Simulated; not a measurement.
# Cu2Ga2S4, r2SCAN with spin-orbit coupling: a self-consistent calculation at fixed positions

Program: an electronic-structure code (development build), plane waves with its own PAW datasets. The cell is strained, with displaced atoms. It was generated, and needn't be a real material.

## Input

Lengths are in Å, energies in eV and positions fractional. Keys for the starting density, mixing and convergence are left out.

```yaml
crystal:
  lattice:
    - [-0.058705, 5.376368, 0.051756]
    - [5.455053, -0.058705, 0.014363]
    - [2.684107, 2.608142, -5.337148]
  atoms:
    - { symbol: Cu, position: [0.999783, 0.996816, 0.003983], spin: 1, spin_axis: [0.41176, 0.40011, -0.81876] }
    - { symbol: Cu, position: [0.747424, 0.259133, 0.490729], spin: 1, spin_axis: [0.41176, 0.40011, -0.81876] }
    - { symbol: Ga, position: [0.514397, 0.509455, 0.98205] }
    - { symbol: Ga, position: [0.264284, 0.75281, 0.49418] }
    - { symbol: S, position: [0.384409, 0.371461, 0.750792] }
    - { symbol: S, position: [0.615948, 0.13783, 0.260608] }
    - { symbol: S, position: [0.881351, 0.878668, 0.748477] }
    - { symbol: S, position: [0.12777, 0.630837, 0.251451] }
kpoints:
  mp_grid: { grid: [4, 4, 4], shift: [0.0, 0.0, 0.5] }
magnetization:
  noncollinear: true
  spin_orbit: true
scf:
  occupations: { method: fermi_dirac }
hamiltonian:
  pseudopotentials: { kind: paw_fr }
  xc: r2scan
basis:
  ecutwfc: 500
```

## Result

- Free energy: -24462.1539 eV per cell, -3057.7692 eV per atom (its zero depends on the PAW datasets)
- Energy extrapolated to zero smearing: -24462.1538 eV per cell
- Valence electrons: 88
- k-points at the start of the run: 64
- Spin: spinor wavefunctions, with every site's spin moment under 0.01 μB

Electrons near each atom are the smooth valence density's integral over a sphere (radii in Å: Cu 1.40, Ga 1.40, S 1.32). The spheres may overlap, only waves up to 11 Å⁻¹ are summed, and the values aren't ionic charges.

| Atom | Electrons |
|---|---|
| Cu 1 | 18.63 |
| Cu 2 | 18.77 |
| Ga 3 | 12.20 |
| Ga 4 | 12.17 |
| S 5 | 5.46 |
| S 6 | 5.48 |
| S 7 | 5.43 |
| S 8 | 5.43 |

Long-wave Fourier components of the smooth valence density, as the integral over the cell of the density times exp(-iG·r), in electrons:

| h k l | d, Å | Re | Im |
|---|---|---|---|
| 0 0 1 | 5.369 | -0.41 | -0.60 |
| 0 1 0 | 4.874 | 5.30 | -5.30 |
| 0 1 1 | 4.852 | 6.07 | 5.83 |
| 1 0 0 | 4.844 | 4.58 | 6.93 |
| 1 0 1 | 4.770 | 7.71 | -6.70 |
| 1 -1 0 | 3.870 | 0.10 | -2.01 |
| 1 1 1 | 3.787 | 0.02 | -0.21 |
| 1 -1 -1 | 3.155 | 48.5 | -13.4 |
| 1 -1 1 | 3.125 | 48.0 | 13.0 |
| 1 1 0 | 3.120 | 48.4 | 8.59 |
| 1 1 2 | 3.070 | 46.7 | -9.81 |
| 1 0 -1 | 3.006 | 6.62 | -3.72 |
| 0 1 -1 | 3.000 | 6.85 | 7.69 |
| 0 1 2 | 2.985 | 6.42 | -7.26 |

This state isn't known to be the ground state.
